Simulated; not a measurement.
# OCrBa3, HSE06: a self-consistent calculation at fixed positions

Program: an electronic-structure code (development build), plane waves with its own PAW datasets. The cell is a known structure type with other elements put in, at an estimated volume. It was generated, and needn't be a real material.

## Input

Lengths are in Å, energies in eV and positions fractional. Keys for the starting density, mixing and convergence are left out.

```yaml
crystal:
  lattice:
    - [5.21491759, 0.0, 0.0]
    - [0.0, 5.21491759, 0.0]
    - [0.0, 0.0, 5.21491759]
  atoms:
    - { symbol: O, position: [0.5, 0.5, 0.5] }
    - { symbol: Cr, position: [0.0, 0.0, 0.0], spin: 3.0 }
    - { symbol: Ba, position: [0.0, 0.5, 0.5] }
    - { symbol: Ba, position: [0.5, 0.0, 0.5] }
    - { symbol: Ba, position: [0.5, 0.5, 0.0] }
kpoints:
  mp_grid: { grid: [2, 2, 2], shift: [0, 0, 0] }
magnetization:
  spin_polarized: true
scf:
  occupations: { method: fermi_dirac }
hamiltonian:
  pseudopotentials: { kind: paw }
  xc: hse06
basis:
  ecutwfc: 420
```

## Result

The hybrid ran on the mesh above. Its free energy and density were then corrected to a 4×4×4 mesh, by adding the change that a PBE run showed between the two meshes.

- Free energy: -21808.1413 eV per cell, -4361.6283 eV per atom (its zero depends on the PAW datasets)
- Valence electrons: 50
- k-points at the start of the run: 4
- Spin: collinear
- Total spin moment of the cell: about 5.1 μB

Electrons near each atom are the smooth valence density's integral over a sphere (radii in Å: O 0.95, Cr 1.40, Ba 1.40). The spheres may overlap, only waves up to 11 Å⁻¹ are summed, and the values aren't ionic charges. The spin moments are the program's own, from other spheres that don't overlap.

| Atom | Electrons | Spin moment, μB |
|---|---|---|
| O 1 | 5.71 | 0.00 |
| Cr 2 | 12.89 | 4.86 |
| Ba 3 | 7.45 | 0.07 |
| Ba 4 | 7.45 | 0.07 |
| Ba 5 | 7.45 | 0.07 |

Long-wave Fourier components of the smooth valence density, as its integral over the cell times exp(-iG·r), in electrons:

| h k l | d, Å | Re | Im |
|---|---|---|---|
| 0 0 1 | 5.215 | -0.10 | 0.00 |
| 0 1 0 | 5.215 | -0.10 | 0.00 |
| 1 0 0 | 5.215 | -0.10 | 0.00 |
| 0 1 1 | 3.688 | 11.0 | 0.00 |
| 0 1 -1 | 3.688 | 11.0 | 0.00 |
| 1 0 1 | 3.688 | 11.0 | 0.00 |
| 1 0 -1 | 3.688 | 11.0 | 0.00 |
| 1 1 0 | 3.688 | 11.0 | 0.00 |
| 1 -1 0 | 3.688 | 11.0 | 0.00 |
| 1 1 1 | 3.011 | 15.0 | 0.00 |
| 1 1 -1 | 3.011 | 15.0 | 0.00 |
| 1 -1 1 | 3.011 | 15.0 | 0.00 |
| 1 -1 -1 | 3.011 | 15.0 | 0.00 |
| 0 0 2 | 2.607 | 20.3 | 0.00 |

This state isn't known to be the ground state. A hybrid can settle in a wrong state on a partly filled d or f shell, so these values are doubtful.
